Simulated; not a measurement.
# F5KYCs2, a composed functional: a self-consistent calculation at fixed positions

Program: an electronic-structure code (development build), plane waves with its own PAW datasets. The cell is a crystal's, with a point defect. It was generated, and needn't be a real material.

## Input

Lengths are in Å, energies in eV and positions fractional. Keys for the starting density, mixing and convergence are left out.

```yaml
crystal:
  lattice:
    - [-0.019435, 4.667049, 4.749758]
    - [4.687105, -0.087097, 4.81742]
    - [4.534976, 4.582582, 0.065032]
  atoms:
    - { symbol: F, position: [0.772403, 0.223146, 0.233502] }
    - { symbol: F, position: [0.222963, 0.772992, 0.222625] }
    - { symbol: F, position: [0.221933, 0.786577, 0.770087] }
    - { symbol: F, position: [0.775088, 0.222428, 0.776587] }
    - { symbol: F, position: [0.772484, 0.778664, 0.220883] }
    - { symbol: K, position: [0.493386, 0.499478, 0.506074] }
    - { symbol: "Y", position: [0.004008, 0.998646, 0.997458] }
    - { symbol: Cs, position: [0.245525, 0.251553, 0.249934] }
    - { symbol: Cs, position: [0.74324, 0.747347, 0.747883] }
kpoints:
  mp_grid: { grid: [4, 3, 4], shift: [0.5, 0.0, 0.0] }
magnetization:
  spin_polarized: false
scf:
  occupations: { method: fermi_dirac, width: 0.0253 }
  lower_state_search: "off"
hamiltonian:
  pseudopotentials: { kind: paw }
  xc: { exchange: b88, correlation: none }
basis:
  ecutwfc: 420
```

## Result

- Free energy: -20575.8638 eV per cell, -2286.2071 eV per atom (its zero depends on the PAW datasets)
- Energy extrapolated to zero smearing: -20575.8620 eV per cell
- Valence electrons: 73
- k-points at the start of the run: 24
- Spin: not polarised

Electrons near each atom are the smooth valence density's integral over a sphere (radii in Å: F 0.96, K 1.40, Y 1.40, Cs 1.40). The spheres may overlap, only waves up to 11 Å⁻¹ are summed, and the values aren't ionic charges.

| Atom | Electrons |
|---|---|
| F 1 | 6.72 |
| F 2 | 6.73 |
| F 3 | 6.75 |
| F 4 | 6.72 |
| F 5 | 6.71 |
| K 6 | 7.88 |
| Y 7 | 9.28 |
| Cs 8 | 6.67 |
| Cs 9 | 6.68 |

Long-wave Fourier components of the smooth valence density, as its integral over the cell times exp(-iG·r), in electrons:

| h k l | d, Å | Re | Im |
|---|---|---|---|
| 0 1 0 | 5.522 | 6.79 | 6.39 |
| 1 0 0 | 5.417 | 6.11 | 6.01 |
| 1 1 1 | 5.384 | 6.59 | 6.39 |
| 0 0 1 | 5.285 | 5.84 | -6.00 |
| 1 1 0 | 4.750 | 23.0 | 1.87 |
| 1 0 1 | 4.666 | 10.7 | -0.25 |
| 0 1 1 | 4.617 | 10.7 | 0.59 |
| 1 2 1 | 3.358 | 13.9 | 3.32 |
| 1 -1 0 | 3.344 | 2.56 | 0.04 |
| 2 1 1 | 3.329 | 13.5 | 1.90 |
| 0 1 -1 | 3.328 | 13.6 | 1.86 |
| 1 0 -1 | 3.265 | 13.0 | 1.94 |
| 1 1 2 | 3.223 | 1.78 | 0.65 |
| 1 2 0 | 2.885 | 1.99 | -5.00 |

This state isn't known to be the ground state.
